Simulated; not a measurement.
# Ga4F12Sr2Ag2Bi2, a composed functional: a self-consistent calculation at fixed positions

Program: an electronic-structure code (development build), plane waves with its own PAW datasets. The cell is a stack of two films. It was generated, and needn't be a real material.

## Input

Lengths are in Å, energies in eV and positions fractional. Keys for the starting density, mixing and convergence are left out.

```yaml
crystal:
  lattice:
    - [5.012418, -0.019488, 0.055863]
    - [0.030959, -7.646339, -0.003909]
    - [0.112177, 0.004941, 9.65911]
  atoms:
    - { symbol: Ga, position: [0.858576, 0.826965, 0.190354] }
    - { symbol: Ga, position: [0.344935, 0.316267, 0.436509] }
    - { symbol: Ga, position: [0.853818, 0.314668, 0.193191] }
    - { symbol: Ga, position: [0.347008, 0.800573, 0.447851] }
    - { symbol: F, position: [0.059248, 0.27984, 0.03795] }
    - { symbol: F, position: [0.573032, 0.770883, 0.293284] }
    - { symbol: F, position: [0.549514, 0.379708, 0.103252] }
    - { symbol: F, position: [0.044828, 0.862361, 0.343684] }
    - { symbol: F, position: [0.966921, 0.566707, 0.198489] }
    - { symbol: F, position: [0.452095, 0.057676, 0.439245] }
    - { symbol: F, position: [0.129577, 0.886408, 0.098556] }
    - { symbol: F, position: [0.63819, 0.353215, 0.344586] }
    - { symbol: F, position: [0.663046, 0.779901, 0.044861] }
    - { symbol: F, position: [0.173027, 0.256127, 0.287948] }
    - { symbol: F, position: [0.745214, 0.094892, 0.193373] }
    - { symbol: F, position: [0.273027, 0.562427, 0.449027] }
    - { symbol: Sr, position: [0.5977, 0.742288, 0.756312] }
    - { symbol: Sr, position: [0.609638, 0.235575, 0.752984] }
    - { symbol: Ag, position: [0.10353, 0.991944, 0.919988] }
    - { symbol: Ag, position: [0.082323, 0.478366, 0.61295] }
    - { symbol: Bi, position: [0.093826, 0.493839, 0.904469] }
    - { symbol: Bi, position: [0.096315, 0.987441, 0.616055] }
kpoints:
  mp_grid: { grid: [4, 3, 2], shift: [0.5, 0.5, 0.0] }
magnetization:
  spin_polarized: false
scf:
  occupations: { method: cold, width: 0.0946 }
  lower_state_search: "off"
hamiltonian:
  pseudopotentials: { kind: paw }
  xc: { exchange: rpw86, correlation: vwn5 }
basis:
  ecutwfc: 420
```

## Result

- Free energy: -73083.5592 eV per cell, -3321.9800 eV per atom (its zero depends on the PAW datasets)
- Energy extrapolated to zero smearing: -73083.5592 eV per cell
- Valence electrons: 224
- k-points at the start of the run: 12
- Spin: not polarised

Electrons near each atom are the smooth valence density's integral over a sphere (radii in Å: Ga 1.40, F 0.96, Sr 1.40, Ag 1.40, Bi 1.40). The spheres may overlap, only waves up to 11 Å⁻¹ are summed, and the values aren't ionic charges.

| Atom | Electrons |
|---|---|
| Ga 1 | 14.24 |
| Ga 2 | 13.48 |
| Ga 3 | 13.76 |
| Ga 4 | 12.88 |
| F 5 | 6.82 |
| F 6 | 6.83 |
| F 7 | 6.74 |
| F 8 | 6.84 |
| F 9 | 6.75 |
| F 10 | 6.77 |
| F 11 | 6.92 |
| F 12 | 6.88 |
| F 13 | 6.77 |
| F 14 | 6.83 |
| F 15 | 6.81 |
| F 16 | 6.88 |
| Sr 17 | 8.05 |
| Sr 18 | 8.03 |
| Ag 19 | 18.24 |
| Ag 20 | 18.36 |
| Bi 21 | 12.92 |
| Bi 22 | 13.02 |

Long-wave Fourier components of the smooth valence density, as its integral over the cell times exp(-iG·r), in electrons:

| h k l | d, Å | Re | Im |
|---|---|---|---|
| 0 0 1 | 9.657 | -5.52 | -30.1 |
| 0 1 0 | 7.646 | 0.74 | -2.28 |
| 0 1 -1 | 5.998 | 10.6 | 2.20 |
| 0 1 1 | 5.991 | 7.40 | -1.73 |
| 1 0 0 | 5.011 | 34.9 | -23.0 |
| 0 0 2 | 4.829 | 1.10 | -3.04 |
| 1 0 1 | 4.490 | 48.4 | 35.9 |
| 1 0 -1 | 4.407 | 3.74 | 23.3 |
| 1 1 0 | 4.207 | -0.38 | 0.98 |
| 1 -1 0 | 4.176 | 1.72 | 0.21 |
| 0 1 -2 | 4.085 | 3.65 | -4.11 |
| 0 1 2 | 4.080 | 0.57 | 9.90 |
| 1 1 1 | 3.883 | 10.9 | -16.1 |
| 1 -1 1 | 3.861 | 11.6 | -7.36 |

This state isn't known to be the ground state.
